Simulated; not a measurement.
# Ca2, r2SCAN: a self-consistent calculation at fixed positions

Program: an electronic-structure code (development build), plane waves with its own PAW datasets. The cell is a known structure type with other elements put in, then strained and with its atoms displaced. It was generated, and needn't be a real material.

## Input

Lengths are in Å, energies in eV and positions fractional. Keys for the starting density, mixing and convergence are left out.

```yaml
crystal:
  lattice:
    - [1.754133, 3.048637, -0.011799]
    - [-1.759528, 3.051752, -0.023457]
    - [0.018317, -0.031981, 5.549398]
  atoms:
    - { symbol: Ca, position: [0.318294, 0.354305, 0.277378] }
    - { symbol: Ca, position: [0.620894, 0.631088, 0.806815] }
kpoints:
  mp_grid: { grid: [6, 6, 3], shift: [0.0, 0.5, 0.0] }
magnetization:
  spin_polarized: false
scf:
  occupations: { method: fermi_dirac, width: 0.0185 }
  lower_state_search: "off"
hamiltonian:
  pseudopotentials: { kind: paw }
  xc: r2scan
basis:
  ecutwfc: 500
```

## Result

- Free energy: -3642.4523 eV per cell, -1821.2261 eV per atom (its zero depends on the PAW datasets)
- Energy extrapolated to zero smearing: -3642.4512 eV per cell
- Valence electrons: 20
- k-points at the start of the run: 54
- Spin: not polarised

Electrons near each atom are the smooth valence density's integral over a sphere (radii in Å: Ca 1.40). The spheres may overlap, only waves up to 11 Å⁻¹ are summed, and the values aren't ionic charges.

| Atom | Electrons |
|---|---|
| Ca 1 | 8.52 |
| Ca 2 | 8.52 |

Long-wave Fourier components of the smooth valence density, as its integral over the cell times exp(-iG·r), in electrons:

| h k l | d, Å | Re | Im |
|---|---|---|---|
| 0 0 1 | 5.549 | 1.45 | -0.39 |
| 1 1 0 | 3.050 | -2.63 | -0.63 |
| 0 1 0 | 3.047 | -7.10 | -0.33 |
| 1 0 0 | 3.042 | -6.28 | -1.21 |
| 0 0 2 | 2.775 | -8.77 | 5.12 |
| 1 1 -1 | 2.686 | -8.76 | -4.80 |
| 0 1 -1 | 2.684 | 6.81 | 2.18 |
| 1 0 -1 | 2.668 | 6.89 | 3.38 |
| 1 0 1 | 2.668 | -8.67 | 0.64 |
| 1 1 1 | 2.660 | 9.52 | -0.26 |
| 0 1 1 | 2.658 | -8.04 | 1.79 |
| 1 1 -2 | 2.064 | 0.36 | 0.34 |
| 0 1 -2 | 2.063 | 4.98 | 3.22 |
| 1 0 -2 | 2.050 | 4.10 | 3.60 |

This state isn't known to be the ground state.
